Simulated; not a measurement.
# Pd5Dy, PBE: a self-consistent calculation at fixed positions

Program: an electronic-structure code (development build), plane waves with its own PAW datasets. The cell is a known structure type with other elements put in, then strained and with its atoms displaced. It was generated, and needn't be a real material.

## Input

Lengths are in Å, energies in eV and positions fractional. Keys for the starting density, mixing and convergence are left out.

```yaml
crystal:
  lattice:
    - [2.441046, 4.43655, -0.000661]
    - [-2.471037, 4.453865, -0.074883]
    - [0.061311, -0.036028, 3.862736]
  atoms:
    - { symbol: Pd, position: [0.285243, 0.345506, 0.008516] }
    - { symbol: Pd, position: [0.640767, 0.677153, 0.008406] }
    - { symbol: Pd, position: [0.488961, 0.485408, 0.511784] }
    - { symbol: Pd, position: [0.541816, 0.967708, 0.50904] }
    - { symbol: Pd, position: [0.003127, 0.493339, 0.517942] }
    - { symbol: Dy, position: [0.033142, 0.028175, 0.958888] }
kpoints:
  mp_grid: { grid: [4, 4, 5], shift: [0.5, 0.5, 0.0] }
magnetization:
  spin_polarized: false
scf:
  occupations: { method: fermi_dirac }
  lower_state_search: "off"
hamiltonian:
  pseudopotentials: { kind: paw }
  xc: pbe
basis:
  ecutwfc: 420
```

## Result

- Free energy: -45462.5134 eV per cell, -7577.0856 eV per atom (its zero depends on the PAW datasets)
- Energy extrapolated to zero smearing: -45462.0686 eV per cell
- Valence electrons: 110
- k-points at the start of the run: 40
- Spin: not polarised

Electrons near each atom are the smooth valence density's integral over a sphere (radii in Å: Pd 1.40, Dy 1.40). The spheres may overlap, only waves up to 11 Å⁻¹ are summed, and the values aren't ionic charges.

| Atom | Electrons |
|---|---|
| Pd 1 | 18.23 |
| Pd 2 | 18.22 |
| Pd 3 | 18.00 |
| Pd 4 | 18.21 |
| Pd 5 | 18.37 |
| Dy 6 | 18.16 |

Long-wave Fourier components of the smooth valence density, as its integral over the cell times exp(-iG·r), in electrons:

| h k l | d, Å | Re | Im |
|---|---|---|---|
| 1 1 0 | 4.445 | -16.1 | -5.68 |
| 0 1 0 | 4.310 | -13.8 | -0.75 |
| 1 0 0 | 4.286 | -11.0 | -3.68 |
| 0 0 1 | 3.861 | 0.77 | 5.68 |
| 1 1 -1 | 2.941 | 9.22 | -11.4 |
| 0 1 -1 | 2.928 | 11.3 | -4.35 |
| 1 0 1 | 2.895 | 13.4 | -3.27 |
| 1 1 1 | 2.890 | 11.0 | -6.24 |
| 1 0 -1 | 2.843 | 12.3 | -9.97 |
| 0 1 1 | 2.826 | 12.1 | 0.18 |
| 1 2 0 | 2.544 | 19.6 | -7.40 |
| 2 1 0 | 2.530 | 17.0 | -4.04 |
| 1 -1 0 | 2.455 | 20.4 | 10.2 |
| 2 2 0 | 2.222 | 25.9 | -6.77 |

This state isn't known to be the ground state.
